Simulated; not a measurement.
# Eu2Si2C2, BLYP: a self-consistent calculation at fixed positions

Program: an electronic-structure code (development build), plane waves with its own PAW datasets. The cell is a known structure type with other elements put in, at an estimated volume. It was generated, and needn't be a real material.

## Input

Lengths are in Å, energies in eV and positions fractional. Keys for the starting density, mixing and convergence are left out.

```yaml
crystal:
  lattice:
    - [2.113425, 3.660559, 0.0]
    - [-2.113425, 3.660559, 0.0]
    - [0.0, 0.0, 7.083713]
  atoms:
    - { symbol: Eu, position: [0.0, 0.0, 0.0] }
    - { symbol: Eu, position: [0.0, 0.0, 0.5] }
    - { symbol: Si, position: [0.3333, 0.3334, 0.295] }
    - { symbol: Si, position: [0.3334, 0.3333, 0.705] }
    - { symbol: C, position: [0.6667, 0.6666, 0.222] }
    - { symbol: C, position: [0.6666, 0.6667, 0.778] }
kpoints:
  mp_grid: { grid: [5, 5, 3], shift: [0.0, 0.0, 0.0] }
magnetization:
  spin_polarized: false
scf:
  occupations: { method: fermi_dirac, width: 0.039 }
  lower_state_search: "off"
hamiltonian:
  pseudopotentials: { kind: paw }
  xc: blyp
total_charge: 1
basis:
  ecutwfc: 420
```

## Result

- Free energy: -19351.0936 eV per cell, -3225.1823 eV per atom (its zero depends on the PAW datasets)
- Energy extrapolated to zero smearing: -19350.9987 eV per cell
- Valence electrons: 49
- k-points at the start of the run: 24
- Spin: not polarised

Electrons near each atom are the smooth valence density's integral over a sphere (radii in Å: Eu 1.40, Si 1.40, C 1.06). The spheres may overlap, only waves up to 11 Å⁻¹ are summed, and the values aren't ionic charges.

| Atom | Electrons |
|---|---|
| Eu 1 | 14.60 |
| Eu 2 | 14.82 |
| Si 3 | 3.10 |
| Si 4 | 3.10 |
| C 5 | 3.25 |
| C 6 | 3.25 |

Long-wave Fourier components of the smooth valence density, as its integral over the cell times exp(-iG·r), in electrons:

| h k l | d, Å | Re | Im |
|---|---|---|---|
| 0 0 1 | 7.084 | -0.53 | 0.00 |
| 0 1 0 | 3.661 | 17.9 | 2.02 |
| 1 0 0 | 3.661 | 17.9 | 2.02 |
| 1 1 0 | 3.661 | 17.9 | -2.02 |
| 0 0 2 | 3.542 | 14.3 | 0.00 |
| 0 1 1 | 3.252 | -0.10 | 1.49 |
| 0 1 -1 | 3.252 | -0.09 | 1.48 |
| 1 0 1 | 3.252 | -0.09 | 1.48 |
| 1 0 -1 | 3.252 | -0.10 | 1.49 |
| 1 1 1 | 3.252 | -0.10 | -1.48 |
| 1 1 -1 | 3.252 | -0.10 | -1.48 |
| 0 1 2 | 2.545 | 18.4 | -2.13 |
| 0 1 -2 | 2.545 | 18.4 | -2.13 |
| 1 0 2 | 2.545 | 18.4 | -2.13 |

A later search on this cell and these settings reached a state 18 meV per atom lower, so the state above isn't the ground state.
